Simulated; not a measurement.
# Ho2Ni2Si6, r2SCAN: a self-consistent calculation at fixed positions

Program: an electronic-structure code (development build), plane waves with its own PAW datasets. The cell is a known structure type with other elements put in, at an estimated volume. It was generated, and needn't be a real material.

## Input

Lengths are in Å, energies in eV and positions fractional. Keys for the starting density, mixing and convergence are left out.

```yaml
crystal:
  lattice:
    - [3.94028057, 0.0, 0.0]
    - [1.97014079, -10.54109694, 0.0]
    - [0.0, 0.0, -3.95648406]
  atoms:
    - { symbol: Ho, position: [0.33122, 0.33756, 0.5] }
    - { symbol: Ho, position: [0.66878, 0.66244, 0.5] }
    - { symbol: Ni, position: [0.11061, 0.77878, 0.0] }
    - { symbol: Ni, position: [0.88939, 0.22122, 0.0] }
    - { symbol: Si, position: [0.05585, 0.8883, 0.5] }
    - { symbol: Si, position: [0.94415, 0.1117, 0.5] }
    - { symbol: Si, position: [0.21787, 0.56426, 0.0] }
    - { symbol: Si, position: [0.78213, 0.43574, 0.0] }
    - { symbol: Si, position: [0.44397, 0.11206, 0.0] }
    - { symbol: Si, position: [0.55603, 0.88794, 0.0] }
kpoints:
  mp_grid: { grid: [5, 2, 5], shift: [0.0, 0.0, 0.0] }
magnetization:
  spin_polarized: true
scf:
  occupations: { method: fermi_dirac, width: 0.011 }
hamiltonian:
  pseudopotentials: { kind: paw }
  xc: r2scan
basis:
  ecutwfc: 500
```

## Result

- Free energy: -38195.8497 eV per cell, -3819.5850 eV per atom (its zero depends on the PAW datasets)
- Energy extrapolated to zero smearing: -38195.8494 eV per cell
- Valence electrons: 102
- k-points at the start of the run: 26 (the crystal's symmetry wasn't imposed)
- Spin: collinear
- Total spin moment of the cell: about 7.9 μB

Electrons near each atom are the smooth valence density's integral over a sphere (radii in Å: Ho 1.40, Ni 1.38, Si 1.40). The spheres may overlap, only waves up to 11 Å⁻¹ are summed, and the values aren't ionic charges. The spin moments are the program's own, from other spheres that don't overlap.

| Atom | Electrons | Spin moment, μB |
|---|---|---|
| Ho 1 | 18.85 | 3.97 |
| Ho 2 | 18.85 | 3.97 |
| Ni 3 | 18.35 | 0.00 |
| Ni 4 | 18.35 | 0.00 |
| Si 5 | 3.51 | -0.01 |
| Si 6 | 3.51 | -0.01 |
| Si 7 | 3.65 | -0.02 |
| Si 8 | 3.65 | -0.02 |
| Si 9 | 3.53 | -0.01 |
| Si 10 | 3.53 | -0.01 |

Long-wave Fourier components of the smooth valence density, as its integral over the cell times exp(-iG·r), in electrons:

| h k l | d, Å | Re | Im |
|---|---|---|---|
| 0 1 0 | 10.541 | -10.3 | 0.00 |
| 0 2 0 | 5.271 | -41.1 | 0.00 |
| 0 0 1 | 3.957 | 2.82 | 0.00 |
| 1 1 0 | 3.873 | 8.81 | 0.00 |
| 1 0 0 | 3.873 | 8.80 | 0.00 |
| 0 1 1 | 3.704 | 18.1 | 0.00 |
| 0 1 -1 | 3.704 | 18.1 | 0.00 |
| 0 3 0 | 3.514 | 10.2 | 0.00 |
| 1 2 0 | 3.437 | 13.2 | 0.00 |
| 1 -1 0 | 3.437 | 13.2 | 0.00 |
| 0 2 1 | 3.164 | -11.9 | 0.00 |
| 0 2 -1 | 3.164 | -11.9 | 0.00 |
| 1 3 0 | 2.879 | -38.1 | 0.00 |
| 1 -2 0 | 2.879 | -38.1 | 0.00 |

This state isn't known to be the ground state. An open f shell has many self-consistent states, and a run often ends in a higher one.
